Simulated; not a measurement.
# Se4Cm2, PBE +U: a self-consistent calculation at fixed positions

Program: an electronic-structure code (development build), plane waves with its own PAW datasets. The cell matches entry 9008340 of the Crystallography Open Database, at 0.977 times its volume per atom.

## Input

Lengths are in Å, energies in eV and positions fractional. Keys for the starting density, mixing and convergence are left out.

```yaml
crystal:
  lattice:
    - [4.064804, 0.0, 0.0]
    - [0.0, 4.064804, 0.0]
    - [0.0, 0.0, 8.30526]
  atoms:
    - { symbol: Se, position: [0.0, 0.0, 0.0] }
    - { symbol: Se, position: [0.5, 0.5, 0.0] }
    - { symbol: Se, position: [0.5, 0.0, 0.63] }
    - { symbol: Se, position: [0.0, 0.5, 0.37] }
    - { symbol: Cm, position: [0.5, 0.0, 0.27], spin: 7, spin_axis: [0.44721, 0.0, 0.89443] }
    - { symbol: Cm, position: [0.0, 0.5, 0.73], spin: 7, spin_axis: [0.44721, 0.0, -0.89443] }
kpoints:
  mp_grid: { grid: [5, 5, 2], shift: [0.0, 0.0, 0.0] }
magnetization:
  noncollinear: true
  spin_orbit: false
scf:
  occupations: { method: fermi_dirac }
hamiltonian:
  pseudopotentials: { kind: paw }
  xc: pbe
  hubbard:
    projectors: all-electron-ortho-atomic
    sites: [{ species: Cm, l: f, u_eff: 4.48 }]
total_charge: -1
basis:
  ecutwfc: 420
```

## Result

- Free energy: -54258.6421 eV per cell, -9043.1070 eV per atom (its zero depends on the PAW datasets)
- Energy extrapolated to zero smearing: -54258.6095 eV per cell
- Valence electrons: 101
- k-points at the start of the run: 18
- Spin: spinor wavefunctions
- Total spin moment of the cell: about (14.0, 0.0, 0.0) μB

Electrons near each atom are the smooth valence density's integral over a sphere (radii in Å: Se 1.40, Cm 1.40). The spheres may overlap, only waves up to 11 Å⁻¹ are summed, and the values aren't ionic charges. The spin moments are the program's own, under a smooth weight round each atom that overlaps its neighbours', so an atom can show some of a neighbour's spin and they needn't add up to the total.

| Atom | Electrons | Spin moment (x, y, z), μB |
|---|---|---|
| Se 1 | 15.16 | -0.05, 0.00, 0.00 |
| Se 2 | 15.16 | -0.05, 0.00, 0.00 |
| Se 3 | 15.24 | -0.02, 0.00, 0.00 |
| Se 4 | 15.24 | -0.02, 0.00, 0.00 |
| Cm 5 | 15.39 | 6.26, 0.00, -0.01 |
| Cm 6 | 15.39 | 6.26, 0.00, 0.01 |

Eigenvalues of the Hubbard occupation matrices (spin and orbital together):

- Cm 5 5f: 0.01 0.01 0.01 0.02 0.02 0.02 0.03 1.00 1.00 1.00 1.00 1.00 1.00 1.00
- Cm 6 5f: 0.01 0.01 0.01 0.02 0.02 0.02 0.03 1.00 1.00 1.00 1.00 1.00 1.00 1.00

Long-wave Fourier components of the smooth valence density, as its integral over the cell times exp(-iG·r), in electrons:

| h k l | d, Å | Re | Im |
|---|---|---|---|
| 0 0 1 | 8.305 | 5.46 | 0.00 |
| 0 0 2 | 4.153 | 0.11 | 0.00 |
| 0 1 1 | 3.651 | 0.00 | -4.70 |
| 0 1 -1 | 3.651 | 0.00 | 4.70 |
| 1 0 1 | 3.651 | 0.00 | 4.70 |
| 1 0 -1 | 3.651 | 0.00 | -4.70 |
| 0 1 2 | 2.905 | 0.00 | -16.8 |
| 0 1 -2 | 2.905 | 0.00 | 16.8 |
| 1 0 2 | 2.905 | 0.00 | 16.8 |
| 1 0 -2 | 2.905 | 0.00 | -16.8 |
| 1 1 0 | 2.874 | -18.3 | 0.00 |
| 1 -1 0 | 2.874 | -18.3 | 0.00 |
| 0 0 3 | 2.768 | 42.9 | 0.00 |
| 1 1 1 | 2.716 | 36.5 | 0.00 |

This state isn't known to be the ground state. An open f shell has many self-consistent states, and a run often ends in a higher one.
